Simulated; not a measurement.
# As4Pa2, PBE: a self-consistent calculation at fixed positions

Program: an electronic-structure code (development build), plane waves with its own PAW datasets. The cell is strained, with displaced atoms. It was generated, and needn't be a real material.

## Input

Lengths are in Å, energies in eV and positions fractional. Keys for the starting density, mixing and convergence are left out.

```yaml
crystal:
  lattice:
    - [3.89972, -0.095297, -0.085325]
    - [-0.095297, 3.978876, 0.089135]
    - [-0.174757, 0.182561, 8.176625]
  atoms:
    - { symbol: As, position: [0.985594, 0.499449, 0.329146] }
    - { symbol: As, position: [0.509657, 0.010761, 0.672951] }
    - { symbol: As, position: [0.992001, 0.002307, 0.005026] }
    - { symbol: As, position: [0.500634, 0.546064, 0.006052] }
    - { symbol: Pa, position: [0.024806, 0.513046, 0.732104] }
    - { symbol: Pa, position: [0.503496, 0.996377, 0.275012] }
kpoints:
  mp_grid: { grid: [5, 5, 3], shift: [0.0, 0.5, 0.0] }
magnetization:
  spin_polarized: false
scf:
  occupations: { method: fermi_dirac, width: 0.0149 }
  lower_state_search: "off"
hamiltonian:
  pseudopotentials: { kind: paw }
  xc: pbe
basis:
  ecutwfc: 420
```

## Result

- Free energy: -46724.8714 eV per cell, -7787.4786 eV per atom (its zero depends on the PAW datasets)
- Energy extrapolated to zero smearing: -46724.8702 eV per cell
- Valence electrons: 86
- k-points at the start of the run: 38
- Spin: not polarised

Electrons near each atom are the smooth valence density's integral over a sphere (radii in Å: As 1.40, Pa 1.40). The spheres may overlap, only waves up to 11 Å⁻¹ are summed, and the values aren't ionic charges.

| Atom | Electrons |
|---|---|
| As 1 | 14.36 |
| As 2 | 14.35 |
| As 3 | 14.22 |
| As 4 | 14.23 |
| Pa 5 | 9.78 |
| Pa 6 | 9.81 |

Long-wave Fourier components of the smooth valence density, as its integral over the cell times exp(-iG·r), in electrons:

| h k l | d, Å | Re | Im |
|---|---|---|---|
| 0 0 1 | 8.165 | 11.8 | -0.83 |
| 0 0 2 | 4.082 | -3.66 | -0.85 |
| 0 1 0 | 3.973 | 0.49 | 3.06 |
| 1 0 0 | 3.894 | -0.14 | 1.45 |
| 0 1 1 | 3.634 | 0.73 | 10.9 |
| 1 0 -1 | 3.573 | -1.27 | 7.40 |
| 0 1 -1 | 3.513 | -0.06 | -4.47 |
| 1 0 1 | 3.459 | 1.50 | -7.86 |
| 0 1 2 | 2.911 | 0.03 | -11.6 |
| 1 0 -2 | 2.878 | 0.57 | -14.0 |
| 1 -1 0 | 2.848 | -8.82 | 2.97 |
| 0 1 -2 | 2.788 | 0.53 | 16.4 |
| 1 0 2 | 2.761 | -0.19 | 14.2 |
| 1 -1 -1 | 2.742 | 29.1 | 4.41 |

This state isn't known to be the ground state.
